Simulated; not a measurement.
# Zn2Mn4O8, LDA: a self-consistent calculation at fixed positions

Program: an electronic-structure code (development build), plane waves with its own PAW datasets. The cell is a slab in vacuum. It was generated, and needn't be a real material.

## Input

Lengths are in Å, energies in eV and positions fractional. Keys for the starting density, mixing and convergence are left out.

```yaml
crystal:
  lattice:
    - [6.305334, 0.0, 0.0]
    - [0.837859, 6.222301, 0.0]
    - [0.0, 0.0, 20.26898022]
  atoms:
    - { symbol: Zn, position: [0.179664, 0.817384, 0.47244424] }
    - { symbol: Zn, position: [0.22481, 0.336043, 0.58063998] }
    - { symbol: Mn, position: [0.695682, 0.074253, 0.52619847] }
    - { symbol: Mn, position: [0.945002, 0.314095, 0.42482632] }
    - { symbol: Mn, position: [0.444116, 0.315341, 0.42502597] }
    - { symbol: Mn, position: [0.708319, 0.58302, 0.53016156] }
    - { symbol: O, position: [0.938255, 0.310651, 0.51958414] }
    - { symbol: O, position: [0.176275, 0.538042, 0.42155563] }
    - { symbol: O, position: [0.694279, 0.527445, 0.4326098] }
    - { symbol: O, position: [0.942189, 0.819697, 0.53417009] }
    - { symbol: O, position: [0.470693, 0.80511, 0.53059607] }
    - { symbol: O, position: [0.478645, 0.306426, 0.52144826] }
    - { symbol: O, position: [0.193728, 0.082955, 0.41936002] }
    - { symbol: O, position: [0.689753, 0.081424, 0.4322028] }
kpoints:
  mp_grid: { grid: [3, 3, 1], shift: [0.5, 0.5, 0.0] }
magnetization:
  spin_polarized: false
scf:
  occupations: { method: fermi_dirac }
  lower_state_search: "off"
hamiltonian:
  pseudopotentials: { kind: paw }
  xc: lda
efield:
  axis: 3
  dipole_correction: true
basis:
  ecutwfc: 420
```

## Result

- Free energy: -26284.0619 eV per cell, -1877.4330 eV per atom (its zero depends on the PAW datasets)
- Energy extrapolated to zero smearing: -26283.5609 eV per cell
- Valence electrons: 132
- k-points at the start of the run: 5
- Spin: not polarised

Electrons near each atom are the smooth valence density's integral over a sphere (radii in Å: Zn 1.40, Mn 1.40, O 0.95). The spheres may overlap, only waves up to 11 Å⁻¹ are summed, and the values aren't ionic charges.

| Atom | Electrons |
|---|---|
| Zn 1 | 11.45 |
| Zn 2 | 11.01 |
| Mn 3 | 14.72 |
| Mn 4 | 14.69 |
| Mn 5 | 14.47 |
| Mn 6 | 14.48 |
| O 7 | 5.52 |
| O 8 | 5.48 |
| O 9 | 5.49 |
| O 10 | 5.48 |
| O 11 | 5.46 |
| O 12 | 5.61 |
| O 13 | 5.49 |
| O 14 | 5.49 |

Long-wave Fourier components of the smooth valence density, as the integral over the cell of the density times exp(-iG·r), in electrons:

| h k l | d, Å | Re | Im |
|---|---|---|---|
| 0 0 1 | 20.269 | -123 | -11.3 |
| 0 0 2 | 10.134 | 97.0 | 18.6 |
| 0 0 3 | 6.756 | -61.9 | -19.2 |
| 1 0 0 | 6.249 | -1.74 | 7.60 |
| 0 1 0 | 6.222 | -12.2 | -26.5 |
| 1 0 1 | 5.972 | 0.08 | -10.8 |
| 1 0 -1 | 5.972 | 4.12 | -7.07 |
| 0 1 1 | 5.948 | 2.95 | 24.4 |
| 0 1 -1 | 5.948 | 17.6 | 20.6 |
| 1 0 2 | 5.319 | 1.51 | 15.9 |
| 1 0 -2 | 5.319 | -7.58 | 8.80 |
| 0 1 2 | 5.303 | 7.67 | -15.1 |
| 0 1 -2 | 5.303 | -18.0 | -8.43 |
| 0 0 4 | 5.067 | 25.9 | 12.5 |

This state isn't known to be the ground state. Spin polarisation was switched off, and a magnetic state may lie much lower.
